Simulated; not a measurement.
# S2Re4As4Br, a composed functional +U: a self-consistent calculation at fixed positions

Program: an electronic-structure code (development build), plane waves with its own PAW datasets. The cell is a crystal's, with a point defect. It was generated, and needn't be a real material.

## Input

Lengths are in Å, energies in eV and positions fractional. Keys for the starting density, mixing and convergence are left out.

```yaml
crystal:
  lattice:
    - [6.718289, 3.874613, 0.003528]
    - [-2.244058, 3.882629, 0.000528]
    - [0.002465, 0.002424, 7.362985]
  atoms:
    - { symbol: S, position: [0.99852, 0.9722, 0.991367] }
    - { symbol: S, position: [0.496472, 0.489827, 0.00899] }
    - { symbol: Re, position: [0.174596, 0.495804, 0.615257] }
    - { symbol: Re, position: [0.682502, 0.990652, 0.648664] }
    - { symbol: Re, position: [0.339338, 0.00308, 0.369589] }
    - { symbol: Re, position: [0.837293, 0.464276, 0.345824] }
    - { symbol: As, position: [0.183012, 0.46468, 0.257858] }
    - { symbol: As, position: [0.663908, 0.971032, 0.238864] }
    - { symbol: As, position: [0.309462, 0.988477, 0.741735] }
    - { symbol: As, position: [0.839058, 0.502328, 0.761482] }
    - { symbol: Br, position: [0.344157, 0.846824, 0.037598] }
kpoints:
  mp_grid: { grid: [3, 4, 3], shift: [0.5, 0.0, 0.5] }
magnetization:
  spin_polarized: false
scf:
  occupations: { method: gaussian, width: 0.2162 }
  lower_state_search: "off"
hamiltonian:
  pseudopotentials: { kind: paw }
  xc:
    exchange: { pbe: { weight: 1.0, kappa: 0.735, mu: 0.1867 } }
    correlation: pbesol
  hubbard:
    projectors: all-electron-ortho-atomic
    sites: [{ species: Re, l: d, u_eff: 1.19 }]
basis:
  ecutwfc: 420
```

## Result

- Free energy: -67254.2536 eV per cell, -6114.0231 eV per atom (its zero depends on the PAW datasets)
- Energy extrapolated to zero smearing: -67254.0760 eV per cell
- Valence electrons: 139
- k-points at the start of the run: 19
- Spin: not polarised

Electrons near each atom are the smooth valence density's integral over a sphere (radii in Å: S 1.32, Re 1.40, As 1.40, Br 1.40). The spheres may overlap, only waves up to 11 Å⁻¹ are summed, and the values aren't ionic charges.

| Atom | Electrons |
|---|---|
| S 1 | 4.98 |
| S 2 | 5.46 |
| Re 3 | 13.26 |
| Re 4 | 13.10 |
| Re 5 | 13.40 |
| Re 6 | 13.09 |
| As 7 | 14.07 |
| As 8 | 13.88 |
| As 9 | 14.19 |
| As 10 | 13.82 |
| Br 11 | 6.71 |

Eigenvalues of the Hubbard occupation matrices (for one spin):

- Re 3 5d: 0.55 0.55 0.59 0.62 0.68
- Re 4 5d: 0.53 0.55 0.59 0.60 0.69
- Re 5 5d: 0.55 0.56 0.59 0.65 0.68
- Re 6 5d: 0.52 0.57 0.58 0.61 0.66

Long-wave Fourier components of the smooth valence density, as its integral over the cell times exp(-iG·r), in electrons:

| h k l | d, Å | Re | Im |
|---|---|---|---|
| 1 0 0 | 7.755 | -2.01 | -6.61 |
| 0 0 1 | 7.363 | -18.0 | -2.58 |
| 1 0 1 | 5.342 | -4.39 | 5.11 |
| 1 0 -1 | 5.337 | -1.67 | -2.57 |
| 0 1 0 | 4.484 | 2.88 | 2.39 |
| 1 -1 0 | 3.884 | -34.4 | 3.73 |
| 1 1 0 | 3.881 | -34.0 | -5.67 |
| 2 0 0 | 3.878 | -42.5 | 5.65 |
| 0 1 1 | 3.830 | -0.78 | 6.89 |
| 0 1 -1 | 3.830 | 5.31 | 3.10 |
| 0 0 2 | 3.682 | -40.2 | -1.83 |
| 1 -1 1 | 3.436 | 30.6 | -2.93 |
| 1 -1 -1 | 3.435 | -1.29 | -2.88 |
| 1 1 1 | 3.434 | 28.6 | 1.16 |

This state isn't known to be the ground state.
